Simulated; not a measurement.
# Si2BaPt2, PBE with spin-orbit coupling: a self-consistent calculation at fixed positions

Program: an electronic-structure code (development build), plane waves with its own PAW datasets. The cell is a known structure type with other elements put in, then strained and with its atoms displaced. It was generated, and needn't be a real material.

## Input

Lengths are in Å, energies in eV and positions fractional. Keys for the starting density, mixing and convergence are left out.

```yaml
crystal:
  lattice:
    - [-0.002391, 4.433087, -0.001154]
    - [4.437111, -0.002391, -0.002186]
    - [2.219897, 2.216688, -5.152039]
  atoms:
    - { symbol: Si, position: [0.348904, 0.393679, 0.226206] }
    - { symbol: Si, position: [0.584009, 0.612525, 0.746438] }
    - { symbol: Ba, position: [0.030726, 0.029417, 0.966321] }
    - { symbol: Pt, position: [0.784207, 0.235206, 0.495713] }
    - { symbol: Pt, position: [0.258264, 0.763842, 0.480711] }
kpoints:
  mp_grid: { grid: [5, 5, 4], shift: [0.0, 0.0, 0.0] }
magnetization:
  noncollinear: true
  spin_orbit: true
scf:
  occupations: { method: fermi_dirac, width: 0.0528 }
hamiltonian:
  pseudopotentials: { kind: paw_fr }
  xc: pbe
basis:
  ecutwfc: 420
```

## Result

- Free energy: -32344.2092 eV per cell, -6468.8418 eV per atom (its zero depends on the PAW datasets)
- Energy extrapolated to zero smearing: -32344.1880 eV per cell
- Valence electrons: 54
- k-points at the start of the run: 51
- Spin: spinor wavefunctions, with every site's spin moment under 0.01 μB

Electrons near each atom are the smooth valence density's integral over a sphere (radii in Å: Si 1.40, Ba 1.40, Pt 1.40). The spheres may overlap, only waves up to 11 Å⁻¹ are summed, and the values aren't ionic charges.

| Atom | Electrons |
|---|---|
| Si 1 | 3.49 |
| Si 2 | 3.46 |
| Ba 3 | 7.48 |
| Pt 4 | 17.00 |
| Pt 5 | 16.97 |

Long-wave Fourier components of the smooth valence density, as its integral over the cell times exp(-iG·r), in electrons:

| h k l | d, Å | Re | Im |
|---|---|---|---|
| 0 0 1 | 5.150 | -23.0 | -0.78 |
| 0 1 1 | 4.077 | 1.52 | -0.13 |
| 0 1 0 | 4.074 | 4.65 | -0.93 |
| 1 0 1 | 4.073 | -0.83 | -0.54 |
| 1 0 0 | 4.071 | 4.59 | -1.95 |
| 1 -1 0 | 3.138 | -16.0 | 3.62 |
| 1 1 1 | 3.134 | -16.6 | 1.39 |
| 0 1 2 | 2.717 | 3.60 | 0.78 |
| 1 0 2 | 2.715 | 6.96 | 1.03 |
| 0 1 -1 | 2.714 | 0.73 | -0.96 |
| 1 0 -1 | 2.714 | 2.76 | -0.81 |
| 1 -1 -1 | 2.680 | 21.4 | -4.62 |
| 1 -1 1 | 2.679 | 21.6 | -0.62 |
| 1 1 2 | 2.679 | 21.9 | 0.42 |

This state isn't known to be the ground state.
